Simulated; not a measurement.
# B6Ir8Li2, a composed functional: a self-consistent calculation at fixed positions

Program: an electronic-structure code (development build), plane waves with its own PAW datasets. The cell is a known structure type with other elements put in, then strained and with its atoms displaced. It was generated, and needn't be a real material.

## Input

Lengths are in Å, energies in eV and positions fractional. Keys for the starting density, mixing and convergence are left out.

```yaml
crystal:
  lattice:
    - [2.842447, -0.044679, -0.006337]
    - [-0.369856, 23.513093, -0.199364]
    - [-0.006381, -0.024254, 2.840556]
  atoms:
    - { symbol: B, position: [0.009427, 0.12397, 0.974726] }
    - { symbol: B, position: [0.98294, 0.873577, 0.081097] }
    - { symbol: Ir, position: [0.021943, 0.300227, 0.049773] }
    - { symbol: Ir, position: [0.02001, 0.686804, 0.03927] }
    - { symbol: B, position: [0.022367, 0.232444, 0.460939] }
    - { symbol: B, position: [0.027398, 0.767278, 0.467891] }
    - { symbol: Ir, position: [0.487042, 0.803539, 0.010012] }
    - { symbol: Ir, position: [0.494176, 0.198787, 0.960925] }
    - { symbol: Ir, position: [0.493268, 0.916415, 0.471765] }
    - { symbol: Ir, position: [0.508309, 0.080186, 0.515681] }
    - { symbol: Li, position: [0.5308, 0.493681, 0.976178] }
    - { symbol: Ir, position: [0.978645, 0.418435, 0.468866] }
    - { symbol: Ir, position: [0.06152, 0.576796, 0.494883] }
    - { symbol: B, position: [0.54269, 0.616319, 0.94081] }
    - { symbol: B, position: [0.466096, 0.373903, 0.051192] }
    - { symbol: Li, position: [0.974935, 0.993437, 0.974811] }
kpoints:
  mp_grid: { grid: [6, 1, 6], shift: [0.5, 0.0, 0.0] }
magnetization:
  spin_polarized: false
scf:
  occupations: { method: fermi_dirac }
  lower_state_search: "off"
hamiltonian:
  pseudopotentials: { kind: paw }
  xc: { exchange: rpbe, correlation: lda }
basis:
  ecutwfc: 420
```

## Result

- Free energy: -97691.0454 eV per cell, -6105.6903 eV per atom (its zero depends on the PAW datasets)
- Energy extrapolated to zero smearing: -97690.9382 eV per cell
- Valence electrons: 160
- k-points at the start of the run: 18
- Spin: not polarised

Electrons near each atom are the smooth valence density's integral over a sphere (radii in Å: B 1.15, Ir 1.40, Li 1.40). The spheres may overlap, only waves up to 11 Å⁻¹ are summed, and the values aren't ionic charges.

| Atom | Electrons |
|---|---|
| B 1 | 3.04 |
| B 2 | 3.28 |
| Ir 3 | 16.34 |
| Ir 4 | 16.10 |
| B 5 | 3.52 |
| B 6 | 3.19 |
| Ir 7 | 16.52 |
| Ir 8 | 16.52 |
| Ir 9 | 16.29 |
| Ir 10 | 16.13 |
| Li 11 | 3.09 |
| Ir 12 | 16.20 |
| Ir 13 | 16.25 |
| B 14 | 3.26 |
| B 15 | 3.11 |
| Li 16 | 2.99 |

Long-wave Fourier components of the smooth valence density, as its integral over the cell times exp(-iG·r), in electrons:

| h k l | d, Å | Re | Im |
|---|---|---|---|
| 0 1 0 | 23.502 | -0.59 | -0.78 |
| 0 2 0 | 11.751 | -15.4 | -0.27 |
| 0 3 0 | 7.834 | -2.40 | 4.06 |
| 0 4 0 | 5.875 | -14.2 | -0.70 |
| 0 5 0 | 4.700 | 2.08 | -5.54 |
| 0 6 0 | 3.917 | -25.5 | 0.00 |
| 0 7 0 | 3.357 | -4.30 | 5.02 |
| 0 8 0 | 2.938 | -48.0 | -5.52 |
| 1 0 0 | 2.841 | 1.57 | -5.49 |
| 0 0 1 | 2.840 | 4.95 | -6.87 |
| 1 -1 0 | 2.832 | -39.7 | 3.21 |
| 0 1 -1 | 2.825 | -3.02 | -3.10 |
| 0 1 1 | 2.814 | 2.08 | 3.11 |
| 1 1 0 | 2.810 | -34.6 | 1.79 |

This state isn't known to be the ground state.
